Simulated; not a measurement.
# Os3Bi4, a composed functional: a self-consistent calculation at fixed positions

Program: an electronic-structure code (development build), plane waves with its own PAW datasets. The cell is a known structure type with other elements put in, at an estimated volume. It was generated, and needn't be a real material.

## Input

Lengths are in Å, energies in eV and positions fractional. Keys for the starting density, mixing and convergence are left out.

```yaml
crystal:
  lattice:
    - [0.0, 4.35141417, 0.0]
    - [6.54855131, -2.17570659, 0.0]
    - [1.32386439, 0.0, -5.39797131]
  atoms:
    - { symbol: Os, position: [0.22, 0.44, 0.65] }
    - { symbol: Os, position: [0.78, 0.56, 0.35] }
    - { symbol: Bi, position: [0.18, 0.36, 0.2] }
    - { symbol: Bi, position: [0.82, 0.64, 0.8] }
    - { symbol: Os, position: [0.0, 0.0, 0.0] }
    - { symbol: Bi, position: [0.428, 0.856, 0.325] }
    - { symbol: Bi, position: [0.572, 0.144, 0.675] }
kpoints:
  mp_grid: { grid: [5, 3, 4], shift: [0.0, 0.5, 0.0] }
magnetization:
  spin_polarized: false
scf:
  occupations: { method: fermi_dirac, width: 0.0465 }
  lower_state_search: "off"
hamiltonian:
  pseudopotentials: { kind: paw }
  xc: { exchange: { rpbe: 0.68, slater: 0.32 }, correlation: lda }
basis:
  ecutwfc: 420
```

## Result

- Free energy: -83597.2633 eV per cell, -11942.4662 eV per atom (its zero depends on the PAW datasets)
- Energy extrapolated to zero smearing: -83597.2435 eV per cell
- Valence electrons: 108
- k-points at the start of the run: 31
- Spin: not polarised

Electrons near each atom are the smooth valence density's integral over a sphere (radii in Å: Os 1.40, Bi 1.40). The spheres may overlap, only waves up to 11 Å⁻¹ are summed, and the values aren't ionic charges.

| Atom | Electrons |
|---|---|
| Os 1 | 15.01 |
| Os 2 | 15.01 |
| Bi 3 | 13.06 |
| Bi 4 | 13.06 |
| Os 5 | 14.77 |
| Bi 6 | 13.00 |
| Bi 7 | 13.00 |

Long-wave Fourier components of the smooth valence density, as its integral over the cell times exp(-iG·r), in electrons:

| h k l | d, Å | Re | Im |
|---|---|---|---|
| 0 1 0 | 6.360 | -12.5 | 0.00 |
| 0 0 1 | 5.398 | -5.76 | 0.00 |
| 0 1 1 | 4.705 | 22.4 | 0.00 |
| 1 0 0 | 4.117 | 6.39 | 0.00 |
| 1 -1 0 | 4.117 | 6.39 | 0.00 |
| 0 1 -1 | 3.703 | 7.95 | 0.00 |
| 1 0 1 | 3.403 | 11.7 | 0.00 |
| 1 -1 -1 | 3.403 | 11.7 | 0.00 |
| 0 2 0 | 3.180 | 16.8 | 0.00 |
| 1 0 -1 | 3.158 | 22.0 | 0.00 |
| 1 -1 1 | 3.158 | 22.0 | 0.00 |
| 0 2 1 | 3.079 | 21.0 | 0.00 |
| 1 1 0 | 3.037 | -19.6 | 0.00 |
| 1 -2 0 | 3.037 | -19.6 | 0.00 |

This state isn't known to be the ground state.
